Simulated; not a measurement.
# Os2Cr6, a composed functional +U: a self-consistent calculation at fixed positions

Program: an electronic-structure code (development build), plane waves with its own PAW datasets. The cell is a known structure type with other elements put in, then strained and with its atoms displaced. It was generated, and needn't be a real material.

## Input

Lengths are in Å, energies in eV and positions fractional. Keys for the starting density, mixing and convergence are left out.

```yaml
crystal:
  lattice:
    - [4.649151, -0.049793, -0.046778]
    - [-0.049793, 4.870715, 0.016978]
    - [-0.046778, 0.016978, 4.637358]
  atoms:
    - { symbol: Os, position: [0.045054, 0.990064, 0.010211], spin: 2.0 }
    - { symbol: Os, position: [0.531108, 0.502263, 0.519464], spin: 2.0 }
    - { symbol: Cr, position: [0.241427, 0.019949, 0.460469], spin: 3.0 }
    - { symbol: Cr, position: [0.512925, 0.740613, 0.981884], spin: 3.0 }
    - { symbol: Cr, position: [0.718743, 0.004964, 0.518729], spin: 3.0 }
    - { symbol: Cr, position: [0.508947, 0.227933, 0.020641], spin: 3.0 }
    - { symbol: Cr, position: [0.026804, 0.52576, 0.748189], spin: 3.0 }
    - { symbol: Cr, position: [0.974005, 0.531522, 0.256972], spin: 3.0 }
kpoints:
  mp_grid: { grid: [4, 4, 4], shift: [0.0, 0.0, 0.5] }
magnetization:
  spin_polarized: true
scf:
  occupations: { method: fermi_dirac, width: 0.0456 }
hamiltonian:
  pseudopotentials: { kind: paw }
  xc: { exchange: r2scan, correlation: pbe }
  hubbard:
    projectors: all-electron-ortho-atomic
    sites: [{ species: Cr, l: d, u_eff: 4.18 }]
basis:
  ecutwfc: 500
```

## Result

- Free energy: -43065.3575 eV per cell, -5383.1697 eV per atom (its zero depends on the PAW datasets)
- Energy extrapolated to zero smearing: -43065.3399 eV per cell
- Valence electrons: 116
- k-points at the start of the run: 32
- Spin: collinear
- Total spin moment of the cell: about 6.4 μB

Electrons near each atom are the smooth valence density's integral over a sphere (radii in Å: Os 1.40, Cr 1.40). The spheres may overlap, only waves up to 11 Å⁻¹ are summed, and the values aren't ionic charges. The spin moments are the program's own, from other spheres that don't overlap.

| Atom | Electrons | Spin moment, μB |
|---|---|---|
| Os 1 | 15.35 | -0.73 |
| Os 2 | 15.34 | -0.42 |
| Cr 3 | 13.96 | 3.20 |
| Cr 4 | 13.83 | 3.48 |
| Cr 5 | 13.81 | -3.37 |
| Cr 6 | 13.77 | 3.52 |
| Cr 7 | 13.79 | 3.33 |
| Cr 8 | 13.87 | -3.36 |

Long-wave Fourier components of the smooth valence density, as its integral over the cell times exp(-iG·r), in electrons:

| h k l | d, Å | Re | Im |
|---|---|---|---|
| 0 1 0 | 4.870 | 1.17 | 3.49 |
| 1 0 0 | 4.648 | -2.19 | 0.28 |
| 0 0 1 | 4.637 | -0.38 | -0.95 |
| 1 -1 0 | 3.398 | -0.97 | -8.98 |
| 0 1 1 | 3.369 | -0.45 | -1.49 |
| 0 1 -1 | 3.347 | 4.15 | 5.55 |
| 1 1 0 | 3.328 | -3.26 | -0.87 |
| 1 0 -1 | 3.316 | 1.25 | -1.48 |
| 1 0 1 | 3.250 | -0.31 | -5.58 |
| 1 -1 -1 | 2.766 | 8.70 | -0.97 |
| 1 1 -1 | 2.716 | 5.16 | -1.35 |
| 1 -1 1 | 2.716 | -8.31 | -1.59 |
| 1 1 1 | 2.691 | -1.84 | 0.69 |
| 0 2 0 | 2.435 | 29.3 | -10.7 |

This state isn't known to be the ground state.
